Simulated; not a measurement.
# O3Sn2K2, r2SCAN: a self-consistent calculation at fixed positions

Program: an electronic-structure code (development build), plane waves with its own PAW datasets. The cell is a slab in vacuum. It was generated, and needn't be a real material.

## Input

Lengths are in Å, energies in eV and positions fractional. Keys for the starting density, mixing and convergence are left out.

```yaml
crystal:
  lattice:
    - [5.933283, 0.0, 0.0]
    - [0.026532, -5.967808, 0.0]
    - [0.0, 0.0, 19.27957498]
  atoms:
    - { symbol: O, position: [0.842961, 0.583823, 0.55292638] }
    - { symbol: O, position: [0.128596, 0.884416, 0.44088109] }
    - { symbol: O, position: [0.108582, 0.368896, 0.44524838] }
    - { symbol: Sn, position: [0.365915, 0.104586, 0.45018003] }
    - { symbol: Sn, position: [0.901189, 0.629736, 0.45371063] }
    - { symbol: K, position: [0.371886, 0.592051, 0.55911891] }
    - { symbol: K, position: [0.865225, 0.091652, 0.55178415] }
kpoints:
  mp_grid: { grid: [3, 3, 1], shift: [0.5, 0.5, 0.0] }
magnetization:
  spin_polarized: false
scf:
  occupations: { method: fermi_dirac, width: 0.0883 }
  lower_state_search: "off"
hamiltonian:
  pseudopotentials: { kind: paw }
  xc: r2scan
efield:
  axis: 3
  dipole_correction: true
basis:
  ecutwfc: 500
```

## Result

- Free energy: -16867.3751 eV per cell, -2409.6250 eV per atom (its zero depends on the PAW datasets)
- Energy extrapolated to zero smearing: -16867.3521 eV per cell
- Valence electrons: 64
- k-points at the start of the run: 5
- Spin: not polarised

Electrons near each atom are the smooth valence density's integral over a sphere (radii in Å: O 0.95, Sn 1.40, K 1.40). The spheres may overlap, only waves up to 11 Å⁻¹ are summed, and the values aren't ionic charges.

| Atom | Electrons |
|---|---|
| O 1 | 5.62 |
| O 2 | 5.72 |
| O 3 | 5.65 |
| Sn 4 | 12.28 |
| Sn 5 | 12.59 |
| K 6 | 7.82 |
| K 7 | 7.83 |

Long-wave Fourier components of the smooth valence density, as its integral over the cell times exp(-iG·r), in electrons:

| h k l | d, Å | Re | Im |
|---|---|---|---|
| 0 0 1 | 19.280 | -59.7 | -4.56 |
| 0 0 2 | 9.640 | 47.9 | 8.43 |
| 0 0 3 | 6.426 | -31.3 | -11.1 |
| 0 1 0 | 5.968 | -3.71 | 4.10 |
| 1 0 0 | 5.933 | 13.3 | -4.26 |
| 0 1 1 | 5.701 | 2.49 | -6.48 |
| 0 1 -1 | 5.701 | 4.35 | -1.03 |
| 1 0 1 | 5.671 | -17.4 | 1.39 |
| 1 0 -1 | 5.671 | -7.63 | 6.31 |
| 0 1 2 | 5.074 | -0.97 | 7.71 |
| 0 1 -2 | 5.074 | -4.31 | -2.05 |
| 1 0 2 | 5.053 | 19.2 | 1.73 |
| 1 0 -2 | 5.053 | 1.29 | -7.16 |
| 0 0 4 | 4.820 | 13.1 | 12.3 |

This state isn't known to be the ground state.
